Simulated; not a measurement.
# Eu2Si2I2, PBE: a self-consistent calculation at fixed positions

Program: an electronic-structure code (development build), plane waves with its own PAW datasets. The cell is a known structure type with other elements put in, then strained and with its atoms displaced. It was generated, and needn't be a real material.

## Input

Lengths are in Å, energies in eV and positions fractional. Keys for the starting density, mixing and convergence are left out.

```yaml
crystal:
  lattice:
    - [4.346657, -0.004349, 0.006348]
    - [-0.004349, 4.367733, 0.010142]
    - [0.013942, 0.022275, 9.489855]
  atoms:
    - { symbol: Eu, position: [0.005655, 0.535437, 0.145008], spin: 7, spin_axis: [0.00147, 0.00235, 1.0] }
    - { symbol: Eu, position: [0.518431, 0.944485, 0.85001], spin: -7, spin_axis: [0.00147, 0.00235, 1.0] }
    - { symbol: Si, position: [0.021785, 0.077804, 0.993181] }
    - { symbol: Si, position: [0.472198, 0.511994, 0.007203] }
    - { symbol: I, position: [0.977983, 0.511311, 0.662674] }
    - { symbol: I, position: [0.491134, 0.051092, 0.30941] }
kpoints:
  mp_grid: { grid: [4, 4, 2], shift: [0.5, 0.0, 0.5] }
magnetization:
  noncollinear: true
  spin_orbit: false
scf:
  occupations: { method: fermi_dirac }
hamiltonian:
  pseudopotentials: { kind: paw }
  xc: pbe
basis:
  ecutwfc: 420
```

## Result

- Free energy: -33830.4099 eV per cell, -5638.4016 eV per atom (its zero depends on the PAW datasets)
- Energy extrapolated to zero smearing: -33830.3082 eV per cell
- Valence electrons: 76
- k-points at the start of the run: 16
- Spin: spinor wavefunctions
- Total spin moment of the cell: about (0.0, 0.0, -0.1) μB

Electrons near each atom are the smooth valence density's integral over a sphere (radii in Å: Eu 1.40, Si 1.40, I 1.40). The spheres may overlap, only waves up to 11 Å⁻¹ are summed, and the values aren't ionic charges. The spin moments are the program's own, under a smooth weight round each atom that overlaps its neighbours', so an atom can show some of a neighbour's spin and they needn't add up to the total.

| Atom | Electrons | Spin moment (x, y, z), μB |
|---|---|---|
| Eu 1 | 15.16 | 0.01, 0.01, 6.20 |
| Eu 2 | 15.07 | -0.01, -0.01, -6.24 |
| Si 3 | 3.50 | 0.00, 0.00, -0.02 |
| Si 4 | 3.64 | 0.00, 0.00, 0.01 |
| I 5 | 15.07 | 0.00, 0.00, 0.02 |
| I 6 | 15.07 | 0.00, 0.00, -0.03 |

Long-wave Fourier components of the smooth valence density, as its integral over the cell times exp(-iG·r), in electrons:

| h k l | d, Å | Re | Im |
|---|---|---|---|
| 0 0 1 | 9.490 | 11.9 | -0.95 |
| 0 0 2 | 4.745 | -18.2 | -3.13 |
| 0 1 0 | 4.368 | -1.38 | 3.05 |
| 1 0 0 | 4.347 | 0.02 | 1.38 |
| 0 1 1 | 3.975 | -4.23 | 1.06 |
| 0 1 -1 | 3.961 | 6.96 | 7.50 |
| 1 0 1 | 3.956 | -5.08 | 2.62 |
| 1 0 -1 | 3.947 | 2.04 | -4.04 |
| 0 1 2 | 3.221 | -1.39 | 35.7 |
| 1 0 2 | 3.210 | 3.82 | -37.0 |
| 0 1 -2 | 3.206 | -5.08 | -35.4 |
| 1 0 -2 | 3.200 | 3.37 | 35.1 |
| 0 0 3 | 3.163 | 3.53 | 4.48 |
| 1 -1 0 | 3.084 | -36.0 | -2.60 |

This state isn't known to be the ground state.
